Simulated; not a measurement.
# Fe2YRu2, a composed functional: a self-consistent calculation at fixed positions

Program: an electronic-structure code (development build), plane waves with its own PAW datasets. The cell is a known structure type with other elements put in, at an estimated volume. It was generated, and needn't be a real material.

## Input

Lengths are in Å, energies in eV and positions fractional. Keys for the starting density, mixing and convergence are left out.

```yaml
crystal:
  lattice:
    - [0.0, 3.768633, 0.0]
    - [3.768633, 0.0, 0.0]
    - [1.884317, 1.884317, -5.077452]
  atoms:
    - { symbol: Fe, position: [0.75, 0.25, 0.5] }
    - { symbol: Fe, position: [0.25, 0.75, 0.5] }
    - { symbol: "Y", position: [0.0, 0.0, 0.0] }
    - { symbol: Ru, position: [0.375, 0.375, 0.25] }
    - { symbol: Ru, position: [0.625, 0.625, 0.75] }
kpoints:
  mp_grid: { grid: [5, 5, 4], shift: [0.0, 0.0, 0.5] }
magnetization:
  spin_polarized: false
scf:
  occupations: { method: fermi_dirac, width: 0.0992 }
  lower_state_search: "off"
hamiltonian:
  pseudopotentials: { kind: paw }
  xc: { exchange: { pbe: 0.31, b88: 0.69 }, correlation: lyp }
basis:
  ecutwfc: 420
```

## Result

- Free energy: -24602.2417 eV per cell, -4920.4483 eV per atom (its zero depends on the PAW datasets)
- Energy extrapolated to zero smearing: -24602.1177 eV per cell
- Valence electrons: 75
- k-points at the start of the run: 30
- Spin: not polarised

Electrons near each atom are the smooth valence density's integral over a sphere (radii in Å: Fe 1.40, Y 1.40, Ru 1.40). The spheres may overlap, only waves up to 11 Å⁻¹ are summed, and the values aren't ionic charges.

| Atom | Electrons |
|---|---|
| Fe 1 | 16.66 |
| Fe 2 | 16.66 |
| Y 3 | 9.11 |
| Ru 4 | 15.76 |
| Ru 5 | 15.76 |

Long-wave Fourier components of the smooth valence density, as its integral over the cell times exp(-iG·r), in electrons:

| h k l | d, Å | Re | Im |
|---|---|---|---|
| 0 0 1 | 5.077 | -20.0 | 0.00 |
| 0 1 0 | 3.533 | -9.34 | 0.00 |
| 1 0 0 | 3.533 | -9.34 | 0.00 |
| 0 1 1 | 3.533 | -9.34 | 0.00 |
| 1 0 1 | 3.533 | -9.34 | 0.00 |
| 1 1 1 | 2.665 | 0.36 | 0.00 |
| 1 -1 0 | 2.665 | 0.36 | 0.00 |
| 0 0 2 | 2.539 | 8.61 | 0.00 |
| 0 1 -1 | 2.518 | 15.6 | 0.00 |
| 1 0 -1 | 2.518 | 15.6 | 0.00 |
| 0 1 2 | 2.518 | 15.6 | 0.00 |
| 1 0 2 | 2.518 | 15.6 | 0.00 |
| 1 1 0 | 2.360 | 23.3 | 0.00 |
| 1 1 2 | 2.360 | 23.3 | 0.00 |

This state isn't known to be the ground state.
